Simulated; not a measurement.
# Li2Nd2Pb4, PBE: a self-consistent calculation at fixed positions

Program: an electronic-structure code (development build), plane waves with its own PAW datasets. The cell is a known structure type with other elements put in, at an estimated volume. It was generated, and needn't be a real material.

## Input

Lengths are in Å, energies in eV and positions fractional. Keys for the starting density, mixing and convergence are left out.

```yaml
crystal:
  lattice:
    - [3.86050996, -2.22886571, 6.61301962]
    - [-1.93025498, 3.34330405, 0.0]
    - [3.86050996, 2.22886571, -6.61301962]
  atoms:
    - { symbol: Li, position: [0.0, 0.0, 0.5] }
    - { symbol: Li, position: [0.5, 0.0, 0.0] }
    - { symbol: Nd, position: [0.0, 0.0, 0.0] }
    - { symbol: Nd, position: [0.5, 0.0, 0.5] }
    - { symbol: Pb, position: [0.024, 0.524, 0.238] }
    - { symbol: Pb, position: [0.524, 0.524, 0.738] }
    - { symbol: Pb, position: [0.476, 0.476, 0.262] }
    - { symbol: Pb, position: [0.976, 0.476, 0.762] }
kpoints:
  mp_grid: { grid: [3, 6, 3], shift: [0.0, 0.0, 0.0] }
magnetization:
  spin_polarized: true
scf:
  occupations: { method: fermi_dirac }
hamiltonian:
  pseudopotentials: { kind: paw }
  xc: pbe
basis:
  ecutwfc: 420
```

## Result

- Free energy: -62687.2842 eV per cell, -7835.9105 eV per atom (its zero depends on the PAW datasets)
- Energy extrapolated to zero smearing: -62687.0790 eV per cell
- Valence electrons: 90
- k-points at the start of the run: 28 (the crystal's symmetry wasn't imposed)
- Spin: collinear
- Total spin moment of the cell: about 0.0 μB

Electrons near each atom are the smooth valence density's integral over a sphere (radii in Å: Li 1.40, Nd 1.40, Pb 1.40). The spheres may overlap, only waves up to 11 Å⁻¹ are summed, and the values aren't ionic charges. The spin moments are the program's own, from other spheres that don't overlap.

| Atom | Electrons | Spin moment, μB |
|---|---|---|
| Li 1 | 2.67 | -0.01 |
| Li 2 | 2.67 | 0.01 |
| Nd 3 | 12.40 | -3.09 |
| Nd 4 | 12.40 | 3.09 |
| Pb 5 | 12.48 | -0.01 |
| Pb 6 | 12.48 | 0.01 |
| Pb 7 | 12.48 | 0.01 |
| Pb 8 | 12.48 | -0.01 |

Long-wave Fourier components of the smooth valence density, as its integral over the cell times exp(-iG·r), in electrons:

| h k l | d, Å | Re | Im |
|---|---|---|---|
| 1 0 -1 | 6.613 | 29.2 | 0.00 |
| 2 0 -2 | 3.307 | -10.8 | 0.00 |
| 1 -1 -1 | 3.297 | 8.40 | 0.00 |
| 1 0 1 | 3.297 | 8.40 | 0.00 |
| 1 -1 1 | 3.297 | 8.40 | 0.00 |
| 0 1 0 | 3.168 | -13.3 | 0.00 |
| 0 0 2 | 3.168 | -13.3 | 0.00 |
| 2 -1 0 | 3.168 | -13.3 | 0.00 |
| 2 -1 -2 | 2.772 | 41.3 | 0.00 |
| 2 0 0 | 2.772 | 41.3 | 0.00 |
| 0 1 -2 | 2.772 | 41.3 | 0.00 |
| 1 1 -1 | 2.557 | -2.08 | 0.00 |
| 3 -1 -1 | 2.557 | -2.08 | 0.00 |
| 1 0 -3 | 2.557 | -2.10 | 0.00 |

This state isn't known to be the ground state. An open f shell has many self-consistent states, and a run often ends in a higher one.
